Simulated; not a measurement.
# Ca7F16, r2SCAN: a self-consistent calculation at fixed positions

Program: an electronic-structure code (development build), plane waves with its own PAW datasets. The cell is a crystal's, with a point defect. It was generated, and needn't be a real material.

## Input

Lengths are in Å, energies in eV and positions fractional. Keys for the starting density, mixing and convergence are left out.

```yaml
crystal:
  lattice:
    - [0.0, 5.43467478, 5.43467478]
    - [5.43467478, 0.0, 5.43467478]
    - [5.43467478, 5.43467478, 0.0]
  atoms:
    - { symbol: Ca, position: [0.0, 0.0, 0.5] }
    - { symbol: Ca, position: [0.0, 0.5, 0.0] }
    - { symbol: Ca, position: [0.0, 0.5, 0.5] }
    - { symbol: Ca, position: [0.5, 0.0, 0.0] }
    - { symbol: Ca, position: [0.5, 0.0, 0.5] }
    - { symbol: Ca, position: [0.5, 0.5, 0.0] }
    - { symbol: Ca, position: [0.5, 0.5, 0.5] }
    - { symbol: F, position: [0.129991371, 0.129991371, 0.129991371], spin: 0.125 }
    - { symbol: F, position: [0.129991371, 0.129991371, 0.610025886], spin: 0.125 }
    - { symbol: F, position: [0.129991371, 0.610025886, 0.129991371], spin: 0.125 }
    - { symbol: F, position: [0.125, 0.625, 0.625] }
    - { symbol: F, position: [0.610025886, 0.129991371, 0.129991371], spin: 0.125 }
    - { symbol: F, position: [0.625, 0.125, 0.625] }
    - { symbol: F, position: [0.625, 0.625, 0.125] }
    - { symbol: F, position: [0.625, 0.625, 0.625] }
    - { symbol: F, position: [0.375, 0.375, 0.375] }
    - { symbol: F, position: [0.375, 0.375, 0.875] }
    - { symbol: F, position: [0.375, 0.875, 0.375] }
    - { symbol: F, position: [0.389974114, 0.870008629, 0.870008629], spin: 0.125 }
    - { symbol: F, position: [0.875, 0.375, 0.375] }
    - { symbol: F, position: [0.870008629, 0.389974114, 0.870008629], spin: 0.125 }
    - { symbol: F, position: [0.870008629, 0.870008629, 0.389974114], spin: 0.125 }
    - { symbol: F, position: [0.870008629, 0.870008629, 0.870008629], spin: 0.125 }
kpoints:
  mp_grid: { grid: [3, 3, 3], shift: [0.0, 0.0, 0.0] }
magnetization:
  spin_polarized: true
scf:
  occupations: { method: fermi_dirac, width: 0.0417 }
hamiltonian:
  pseudopotentials: { kind: paw }
  xc: r2scan
basis:
  ecutwfc: 500
total_charge: -1
```

## Result

- Free energy: -25746.1037 eV per cell, -1119.3958 eV per atom (its zero depends on the PAW datasets)
- Energy extrapolated to zero smearing: -25746.0719 eV per cell
- Valence electrons: 183
- k-points at the start of the run: 4
- Spin: collinear
- Total spin moment of the cell: about 1.0 μB

Electrons near each atom are the smooth valence density's integral over a sphere (radii in Å: Ca 1.40, F 0.96). The spheres may overlap, only waves up to 11 Å⁻¹ are summed, and the values aren't ionic charges. The spin moments are the program's own, from other spheres that don't overlap.

| Atom | Electrons | Spin moment, μB |
|---|---|---|
| Ca 1 | 8.55 | 0.00 |
| Ca 2 | 8.55 | 0.00 |
| Ca 3 | 8.55 | 0.00 |
| Ca 4 | 8.55 | 0.00 |
| Ca 5 | 8.55 | 0.00 |
| Ca 6 | 8.55 | 0.00 |
| Ca 7 | 8.52 | 0.00 |
| F 8 | 6.72 | 0.11 |
| F 9 | 6.72 | 0.11 |
| F 10 | 6.72 | 0.11 |
| F 11 | 6.78 | 0.02 |
| F 12 | 6.72 | 0.11 |
| F 13 | 6.78 | 0.02 |
| F 14 | 6.78 | 0.02 |
| F 15 | 6.78 | 0.02 |
| F 16 | 6.78 | 0.02 |
| F 17 | 6.78 | 0.02 |
| F 18 | 6.78 | 0.02 |
| F 19 | 6.72 | 0.11 |
| F 20 | 6.78 | 0.02 |
| F 21 | 6.72 | 0.11 |
| F 22 | 6.72 | 0.11 |
| F 23 | 6.72 | 0.11 |

Long-wave Fourier components of the smooth valence density, as its integral over the cell times exp(-iG·r), in electrons:

| h k l | d, Å | Re | Im |
|---|---|---|---|
| 0 0 1 | 6.275 | -9.91 | 0.00 |
| 0 1 0 | 6.275 | -9.91 | 0.00 |
| 1 0 0 | 6.275 | -9.91 | 0.00 |
| 1 1 1 | 6.275 | -9.91 | 0.00 |
| 0 1 1 | 5.435 | -11.2 | 0.00 |
| 1 0 1 | 5.435 | -11.2 | 0.00 |
| 1 1 0 | 5.435 | -11.2 | 0.00 |
| 0 1 -1 | 3.843 | -6.43 | 0.00 |
| 1 0 -1 | 3.843 | -6.43 | 0.00 |
| 1 1 2 | 3.843 | -6.43 | 0.00 |
| 1 -1 0 | 3.843 | -6.43 | 0.00 |
| 1 2 1 | 3.843 | -6.43 | 0.00 |
| 2 1 1 | 3.843 | -6.43 | 0.00 |
| 0 1 2 | 3.277 | -6.31 | 0.00 |

This state isn't known to be the ground state.
